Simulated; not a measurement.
# Pb2Cs2I4Br2, r2SCAN: a self-consistent calculation at fixed positions

Program: an electronic-structure code (development build), plane waves with its own PAW datasets. The cell is a slab in vacuum. It was generated, and needn't be a real material.

## Input

Lengths are in Å, energies in eV and positions fractional. Keys for the starting density, mixing and convergence are left out.

```yaml
crystal:
  lattice:
    - [15.118085, 0.0, 0.0]
    - [0.071625, -5.189116, 0.0]
    - [0.0, 0.0, 20.6609543]
  atoms:
    - { symbol: Pb, position: [0.006628, 0.500777, 0.58676436] }
    - { symbol: Pb, position: [0.51924, 0.491664, 0.58568878] }
    - { symbol: Cs, position: [0.249362, 0.532699, 0.47560513] }
    - { symbol: Cs, position: [0.745461, 0.537233, 0.41140404] }
    - { symbol: I, position: [0.163777, 0.027252, 0.57354958] }
    - { symbol: I, position: [0.636412, 0.02692, 0.58373944] }
    - { symbol: I, position: [0.85299, 0.02006, 0.58606132] }
    - { symbol: I, position: [0.375852, 0.992402, 0.58859596] }
    - { symbol: Br, position: [0.99758, 0.497629, 0.44934124] }
    - { symbol: Br, position: [0.494514, 0.492543, 0.44509273] }
kpoints:
  mp_grid: { grid: [2, 4, 1], shift: [0.0, 0.5, 0.0] }
magnetization:
  spin_polarized: false
scf:
  occupations: { method: fermi_dirac, width: 0.0213 }
  lower_state_search: "off"
hamiltonian:
  pseudopotentials: { kind: paw }
  xc: r2scan
efield:
  axis: 3
  dipole_correction: true
basis:
  ecutwfc: 500
```

## Result

- Free energy: -70920.5710 eV per cell, -7092.0571 eV per atom (its zero depends on the PAW datasets)
- Energy extrapolated to zero smearing: -70920.5710 eV per cell
- Valence electrons: 128
- k-points at the start of the run: 4
- Spin: not polarised

Electrons near each atom are the smooth valence density's integral over a sphere (radii in Å: Pb 1.40, Cs 1.40, I 1.40, Br 1.40). The spheres may overlap, only waves up to 11 Å⁻¹ are summed, and the values aren't ionic charges.

| Atom | Electrons |
|---|---|
| Pb 1 | 11.74 |
| Pb 2 | 11.80 |
| Cs 3 | 6.69 |
| Cs 4 | 6.66 |
| I 5 | 15.12 |
| I 6 | 15.13 |
| I 7 | 15.07 |
| I 8 | 15.12 |
| Br 9 | 6.06 |
| Br 10 | 6.06 |

Long-wave Fourier components of the smooth valence density, as its integral over the cell times exp(-iG·r), in electrons:

| h k l | d, Å | Re | Im |
|---|---|---|---|
| 0 0 1 | 20.661 | -111 | 37.4 |
| 1 0 0 | 15.117 | -4.25 | 0.64 |
| 1 0 1 | 12.200 | 4.99 | -1.41 |
| 1 0 -1 | 12.200 | 1.47 | 3.18 |
| 0 0 2 | 10.331 | 66.5 | -61.3 |
| 1 0 2 | 8.529 | -3.34 | -1.10 |
| 1 0 -2 | 8.529 | 2.06 | -8.21 |
| 2 0 0 | 7.558 | 8.94 | -2.30 |
| 2 0 1 | 7.098 | -7.65 | 8.91 |
| 2 0 -1 | 7.098 | -7.38 | -3.58 |
| 0 0 3 | 6.887 | -11.5 | 64.4 |
| 1 0 3 | 6.267 | 0.17 | 5.38 |
| 1 0 -3 | 6.267 | -4.79 | 11.9 |
| 2 0 2 | 6.100 | 3.22 | -13.0 |

This state isn't known to be the ground state.
